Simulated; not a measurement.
# RhLiO2, a composed functional: a self-consistent calculation at fixed positions

Program: an electronic-structure code (development build), plane waves with its own PAW datasets. The cell is strained, with displaced atoms. It was generated, and needn't be a real material.

## Input

Lengths are in Å, energies in eV and positions fractional. Keys for the starting density, mixing and convergence are left out.

```yaml
crystal:
  lattice:
    - [3.029401, -0.006383, 0.004382]
    - [-1.520229, 2.612705, 0.002569]
    - [-1.509627, 0.881705, 4.761872]
  atoms:
    - { symbol: Rh, position: [0.007042, 0.013985, 0.998008], spin: 1.0 }
    - { symbol: Li, position: [0.509342, 0.505665, 0.499832], spin: 0.0 }
    - { symbol: O, position: [0.224004, 0.726746, 0.758573], spin: 0.0 }
    - { symbol: O, position: [0.746651, 0.254213, 0.228998], spin: 0.0 }
kpoints:
  mp_grid: { grid: [4, 4, 2], shift: [0, 0, 0] }
magnetization:
  spin_polarized: true
scf:
  occupations: { method: fermi_dirac }
hamiltonian:
  pseudopotentials: { kind: paw }
  xc: { exchange: pbe, correlation: pbe, exx: { coeff: 0.148 } }
basis:
  ecutwfc: 420
```

## Result

The hybrid ran on the mesh above. Its free energy and density were then corrected to a 7×7×4 mesh, by adding the change that a PBE run showed between the two meshes.

- Free energy: -7743.2251 eV per cell, -1935.8063 eV per atom (its zero depends on the PAW datasets)
- Valence electrons: 32
- k-points at the start of the run: 20
- Spin: collinear, with every site's spin moment under 0.01 μB

Electrons near each atom are the smooth valence density's integral over a sphere (radii in Å: Rh 1.40, Li 1.40, O 0.95). The spheres may overlap, only waves up to 11 Å⁻¹ are summed, and the values aren't ionic charges.

| Atom | Electrons |
|---|---|
| Rh 1 | 16.62 |
| Li 2 | 3.17 |
| O 3 | 5.70 |
| O 4 | 5.71 |

Long-wave Fourier components of the smooth valence density, as the integral over the cell of the density times exp(-iG·r), in electrons:

| h k l | d, Å | Re | Im |
|---|---|---|---|
| 0 0 1 | 4.762 | 12.4 | 0.22 |
| 1 -1 -1 | 2.581 | 6.95 | 0.33 |
| 1 0 0 | 2.574 | 8.10 | -0.24 |
| 0 1 0 | 2.565 | 6.79 | -0.77 |
| 1 -1 0 | 2.464 | 2.82 | 0.09 |
| 0 1 1 | 2.454 | 2.82 | -1.49 |
| 1 0 -1 | 2.452 | 2.89 | -1.01 |
| 0 0 2 | 2.381 | 2.88 | -0.36 |
| 1 0 1 | 2.114 | 15.2 | 0.51 |
| 1 -1 -2 | 2.114 | 15.1 | -0.19 |
| 0 1 -1 | 2.103 | 15.0 | -0.65 |
| 1 -1 1 | 1.934 | 4.36 | 0.35 |
| 0 1 2 | 1.930 | 4.38 | -0.42 |
| 1 0 -2 | 1.925 | 3.46 | -0.37 |

This state isn't known to be the ground state.
